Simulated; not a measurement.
# Mo2Ru3Nd, HSE06: a self-consistent calculation at fixed positions

Program: an electronic-structure code (development build), plane waves with its own PAW datasets. The cell is a known structure type with other elements put in, at an estimated volume. It was generated, and needn't be a real material.

## Input

Lengths are in Å, energies in eV and positions fractional. Keys for the starting density, mixing and convergence are left out.

```yaml
crystal:
  lattice:
    - [5.886752, 0.0, 0.0]
    - [-2.943376, 5.09808, 0.0]
    - [0.0, 0.0, 3.186885]
  atoms:
    - { symbol: Mo, position: [0.3333, 0.6667, 0.0] }
    - { symbol: Mo, position: [0.6666, 0.3333, 0.0] }
    - { symbol: Ru, position: [0.5, 0.0, 0.5] }
    - { symbol: Ru, position: [0.5, 0.5, 0.5] }
    - { symbol: Ru, position: [0.0, 0.5, 0.5] }
    - { symbol: Nd, position: [0.0, 0.0, 0.0] }
kpoints:
  mp_grid: { grid: [2, 2, 4], shift: [0, 0, 0] }
magnetization:
  spin_polarized: false
scf:
  occupations: { method: fermi_dirac }
hamiltonian:
  pseudopotentials: { kind: paw }
  xc: hse06
basis:
  ecutwfc: 420
```

## Result

The hybrid ran on the mesh above. Its free energy and density were then corrected to a 4×4×6 mesh, by adding the change that a PBE run showed between the two meshes.

- Free energy: -34882.5880 eV per cell, -5813.7647 eV per atom (its zero depends on the PAW datasets)
- Valence electrons: 90
- Spin: not polarised

Electrons near each atom are the smooth valence density's integral over a sphere (radii in Å: Mo 1.40, Ru 1.40, Nd 1.40). The spheres may overlap, only waves up to 11 Å⁻¹ are summed, and the values aren't ionic charges.

| Atom | Electrons |
|---|---|
| Mo 1 | 13.78 |
| Mo 2 | 13.78 |
| Ru 3 | 15.99 |
| Ru 4 | 15.99 |
| Ru 5 | 15.99 |
| Nd 6 | 11.60 |

Long-wave Fourier components of the smooth valence density, as its integral over the cell times exp(-iG·r), in electrons:

| h k l | d, Å | Re | Im |
|---|---|---|---|
| 0 1 0 | 5.098 | -14.0 | 0.00 |
| 1 0 0 | 5.098 | -14.0 | 0.00 |
| 1 -1 0 | 5.098 | -14.0 | 0.00 |
| 0 0 1 | 3.187 | -7.19 | 0.00 |
| 1 1 0 | 2.943 | 11.9 | 0.00 |
| 1 -2 0 | 2.943 | 11.9 | 0.00 |
| 2 -1 0 | 2.943 | 11.9 | 0.01 |
| 0 1 1 | 2.702 | 7.50 | 0.00 |
| 0 1 -1 | 2.702 | 7.50 | 0.00 |
| 1 0 1 | 2.702 | 7.49 | 0.00 |
| 1 0 -1 | 2.702 | 7.49 | 0.00 |
| 1 -1 1 | 2.702 | 7.49 | 0.00 |
| 1 -1 -1 | 2.702 | 7.49 | 0.00 |
| 0 2 0 | 2.549 | 23.3 | 0.00 |

This state isn't known to be the ground state.
